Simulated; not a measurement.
# Ce12Al4, PBEsol: a self-consistent calculation at fixed positions

Program: an electronic-structure code (development build), plane waves with its own PAW datasets. The cell is strained, with displaced atoms. It was generated, and needn't be a real material.

## Input

Lengths are in Å, energies in eV and positions fractional. Keys for the starting density, mixing and convergence are left out.

```yaml
crystal:
  lattice:
    - [12.50281425, -0.01870725, -0.00585689]
    - [-0.00801267, 5.34752361, -0.00462132]
    - [0.03393658, -0.00598112, 6.85116999]
  atoms:
    - { symbol: Ce, position: [0.65412546, 0.25099247, 0.49798221] }
    - { symbol: Ce, position: [0.34532822, 0.75119641, 0.50860648] }
    - { symbol: Ce, position: [0.18929357, 0.24862022, 0.04382856] }
    - { symbol: Ce, position: [0.80759295, 0.75167642, 0.95329808] }
    - { symbol: Ce, position: [0.43625505, 0.25131382, 0.79246648] }
    - { symbol: Ce, position: [0.56495805, 0.74737749, 0.21035593] }
    - { symbol: Al, position: [0.15865125, 0.24717042, 0.5038247] }
    - { symbol: Al, position: [0.84141766, 0.74697288, 0.49622314] }
    - { symbol: Ce, position: [0.93645122, 0.25111416, 0.21826533] }
    - { symbol: Ce, position: [0.06237409, 0.75425887, 0.78397144] }
    - { symbol: Al, position: [0.68874433, 0.24707449, 0.95547806] }
    - { symbol: Al, position: [0.3113736, 0.755493, 0.04877917] }
    - { symbol: Ce, position: [0.40205229, 0.25418668, 0.26313525] }
    - { symbol: Ce, position: [0.59842213, 0.74803279, 0.7337099] }
    - { symbol: Ce, position: [0.92918589, 0.2546524, 0.73464943] }
    - { symbol: Ce, position: [0.07302494, 0.75051538, 0.26462147] }
kpoints:
  mp_grid: { grid: [2, 4, 3], shift: [0.5, 0.5, 0.0] }
magnetization:
  spin_polarized: false
scf:
  occupations: { method: fermi_dirac }
  lower_state_search: "off"
hamiltonian:
  pseudopotentials: { kind: paw }
  xc: pbesol
basis:
  ecutwfc: 420
```

## Result

- Free energy: -79915.8189 eV per cell, -4994.7387 eV per atom (its zero depends on the PAW datasets)
- Energy extrapolated to zero smearing: -79914.7049 eV per cell
- Valence electrons: 156
- k-points at the start of the run: 12
- Spin: not polarised

Electrons near each atom are the smooth valence density's integral over a sphere (radii in Å: Ce 1.40, Al 1.40). The spheres may overlap, only waves up to 11 Å⁻¹ are summed, and the values aren't ionic charges.

| Atom | Electrons |
|---|---|
| Ce 1 | 9.42 |
| Ce 2 | 9.41 |
| Ce 3 | 9.48 |
| Ce 4 | 9.49 |
| Ce 5 | 9.42 |
| Ce 6 | 9.42 |
| Al 7 | 1.88 |
| Al 8 | 1.88 |
| Ce 9 | 9.43 |
| Ce 10 | 9.44 |
| Al 11 | 1.98 |
| Al 12 | 1.98 |
| Ce 13 | 9.54 |
| Ce 14 | 9.55 |
| Ce 15 | 9.47 |
| Ce 16 | 9.46 |

Long-wave Fourier components of the smooth valence density, as its integral over the cell times exp(-iG·r), in electrons:

| h k l | d, Å | Re | Im |
|---|---|---|---|
| 1 0 0 | 12.503 | -1.66 | 0.10 |
| 0 0 1 | 6.851 | 4.45 | 0.43 |
| 2 0 0 | 6.251 | 18.7 | -0.48 |
| 1 0 1 | 6.020 | 1.89 | -0.25 |
| 1 0 -1 | 5.997 | 22.3 | -0.07 |
| 0 1 0 | 5.348 | -0.33 | 0.00 |
| 1 -1 0 | 4.922 | 4.46 | -0.23 |
| 1 1 0 | 4.911 | -3.61 | -0.46 |
| 2 0 1 | 4.628 | -2.94 | -0.07 |
| 2 0 -1 | 4.608 | -2.47 | -0.07 |
| 0 1 -1 | 4.219 | 4.06 | -0.34 |
| 0 1 1 | 4.212 | -3.60 | -0.01 |
| 3 0 0 | 4.168 | 8.36 | -0.28 |
| 2 -1 0 | 4.070 | -17.6 | 0.10 |

This state isn't known to be the ground state.
